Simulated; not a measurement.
# S8CuAuCr4, PBE: a self-consistent calculation at fixed positions

Program: an electronic-structure code (development build), plane waves with its own PAW datasets. The cell is a slab in vacuum. It was generated, and needn't be a real material.

## Input

Lengths are in Å, energies in eV and positions fractional. Keys for the starting density, mixing and convergence are left out.

```yaml
crystal:
  lattice:
    - [6.799199, 0.0, 0.0]
    - [-0.173181, 9.843409, 0.0]
    - [0.0, 0.0, 12.555049]
  atoms:
    - { symbol: S, position: [0.596038, 0.002517, 0.203097] }
    - { symbol: S, position: [0.374732, 0.775562, 0.090319] }
    - { symbol: S, position: [0.891856, 0.267859, 0.066388] }
    - { symbol: S, position: [0.136989, 0.988606, 0.210378] }
    - { symbol: S, position: [0.64636, 0.518697, 0.234777] }
    - { symbol: S, position: [0.378662, 0.245613, 0.069734] }
    - { symbol: S, position: [0.879281, 0.748394, 0.078897] }
    - { symbol: S, position: [0.147808, 0.530396, 0.214811] }
    - { symbol: Cu, position: [0.888424, 0.114366, 0.210727] }
    - { symbol: Au, position: [0.402329, 0.369969, 0.215004] }
    - { symbol: Cr, position: [0.135483, 0.750234, 0.203966] }
    - { symbol: Cr, position: [0.88181, 0.500758, 0.081255] }
    - { symbol: Cr, position: [0.381088, 0.001112, 0.073283] }
    - { symbol: Cr, position: [0.627142, 0.733263, 0.190859] }
kpoints:
  mp_grid: { grid: [3, 2, 1], shift: [0.5, 0.5, 0.0] }
magnetization:
  spin_polarized: false
scf:
  occupations: { method: fermi_dirac }
  lower_state_search: "off"
hamiltonian:
  pseudopotentials: { kind: paw }
  xc: pbe
basis:
  ecutwfc: 420
```

## Result

- Free energy: -40497.6000 eV per cell, -2892.6857 eV per atom (its zero depends on the PAW datasets)
- Energy extrapolated to zero smearing: -40497.2555 eV per cell
- Valence electrons: 142
- k-points at the start of the run: 3
- Spin: not polarised

Electrons near each atom are the smooth valence density's integral over a sphere (radii in Å: S 1.32, Cu 1.40, Au 1.40, Cr 1.40). The spheres may overlap, only waves up to 11 Å⁻¹ are summed, and the values aren't ionic charges.

| Atom | Electrons |
|---|---|
| S 1 | 5.33 |
| S 2 | 5.60 |
| S 3 | 5.17 |
| S 4 | 5.43 |
| S 5 | 5.54 |
| S 6 | 5.34 |
| S 7 | 5.38 |
| S 8 | 5.43 |
| Cu 9 | 18.63 |
| Au 10 | 18.13 |
| Cr 11 | 13.64 |
| Cr 12 | 13.08 |
| Cr 13 | 13.44 |
| Cr 14 | 13.59 |

Long-wave Fourier components of the smooth valence density, as its integral over the cell times exp(-iG·r), in electrons:

| h k l | d, Å | Re | Im |
|---|---|---|---|
| 0 0 1 | 12.555 | 66.6 | -107 |
| 0 1 0 | 9.843 | 0.62 | 3.10 |
| 0 1 1 | 7.746 | 5.25 | 2.52 |
| 0 1 -1 | 7.746 | -1.29 | 2.28 |
| 1 0 0 | 6.798 | -1.27 | -0.21 |
| 0 0 2 | 6.277 | -42.9 | -76.1 |
| 1 0 1 | 5.978 | -0.17 | 1.30 |
| 1 0 -1 | 5.978 | -0.13 | -0.76 |
| 1 -1 0 | 5.640 | -0.87 | -5.48 |
| 1 1 0 | 5.548 | 1.57 | -3.36 |
| 0 1 2 | 5.293 | 7.17 | -3.84 |
| 0 1 -2 | 5.293 | -4.97 | 0.80 |
| 1 -1 1 | 5.145 | -8.59 | -18.8 |
| 1 -1 -1 | 5.145 | -15.0 | -3.04 |

This state isn't known to be the ground state.
